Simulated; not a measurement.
# W2Sb2N2, PBE with spin-orbit coupling: a self-consistent calculation at fixed positions

Program: an electronic-structure code (development build), plane waves with its own PAW datasets. The cell is a known structure type with other elements put in, at an estimated volume. It was generated, and needn't be a real material.

## Input

Lengths are in Å, energies in eV and positions fractional. Keys for the starting density, mixing and convergence are left out.

```yaml
crystal:
  lattice:
    - [3.376768, 0.0, 0.0]
    - [0.0, 3.376768, 0.0]
    - [0.0, 0.0, 8.548779]
  atoms:
    - { symbol: W, position: [0.0, 0.5, 0.9], spin: 1, spin_axis: [0.0, 0.0, 1.0] }
    - { symbol: W, position: [0.5, 0.0, 0.1], spin: -1, spin_axis: [0.0, 0.0, 1.0] }
    - { symbol: Sb, position: [0.0, 0.5, 0.335] }
    - { symbol: Sb, position: [0.5, 0.0, 0.665] }
    - { symbol: "N", position: [0.0, 0.5, 0.617] }
    - { symbol: "N", position: [0.5, 0.0, 0.383] }
kpoints:
  mp_grid: { grid: [5, 5, 2], shift: [0.0, 0.0, 0.0] }
magnetization:
  noncollinear: true
  spin_orbit: true
scf:
  occupations: { method: fermi_dirac, width: 0.0243 }
hamiltonian:
  pseudopotentials: { kind: paw_fr }
  xc: pbe
basis:
  ecutwfc: 420
```

## Result

- Free energy: -34554.1907 eV per cell, -5759.0318 eV per atom (its zero depends on the PAW datasets)
- Energy extrapolated to zero smearing: -34554.1855 eV per cell
- Valence electrons: 68
- k-points at the start of the run: 12
- Spin: spinor wavefunctions, with every site's spin moment under 0.01 μB

Electrons near each atom are the smooth valence density's integral over a sphere (radii in Å: W 1.40, Sb 1.40, N 1.02). The spheres may overlap, only waves up to 11 Å⁻¹ are summed, and the values aren't ionic charges.

| Atom | Electrons |
|---|---|
| W 1 | 12.16 |
| W 2 | 12.16 |
| Sb 3 | 13.02 |
| Sb 4 | 13.02 |
| N 5 | 4.70 |
| N 6 | 4.70 |

Long-wave Fourier components of the smooth valence density, as its integral over the cell times exp(-iG·r), in electrons:

| h k l | d, Å | Re | Im |
|---|---|---|---|
| 0 0 1 | 8.549 | -0.38 | 0.00 |
| 0 0 2 | 4.274 | -3.60 | 0.00 |
| 0 1 1 | 3.141 | 0.00 | 2.13 |
| 0 1 -1 | 3.141 | 0.00 | -2.13 |
| 1 0 1 | 3.141 | 0.00 | -2.13 |
| 1 0 -1 | 3.141 | 0.00 | 2.13 |
| 0 0 3 | 2.850 | 16.5 | 0.00 |
| 0 1 2 | 2.650 | 0.00 | -19.6 |
| 0 1 -2 | 2.650 | 0.00 | 19.6 |
| 1 0 2 | 2.650 | 0.00 | 19.6 |
| 1 0 -2 | 2.650 | 0.00 | -19.6 |
| 1 1 0 | 2.388 | -30.3 | 0.00 |
| 1 -1 0 | 2.388 | -30.3 | 0.00 |
| 1 1 1 | 2.300 | 2.69 | 0.00 |

This state isn't known to be the ground state.
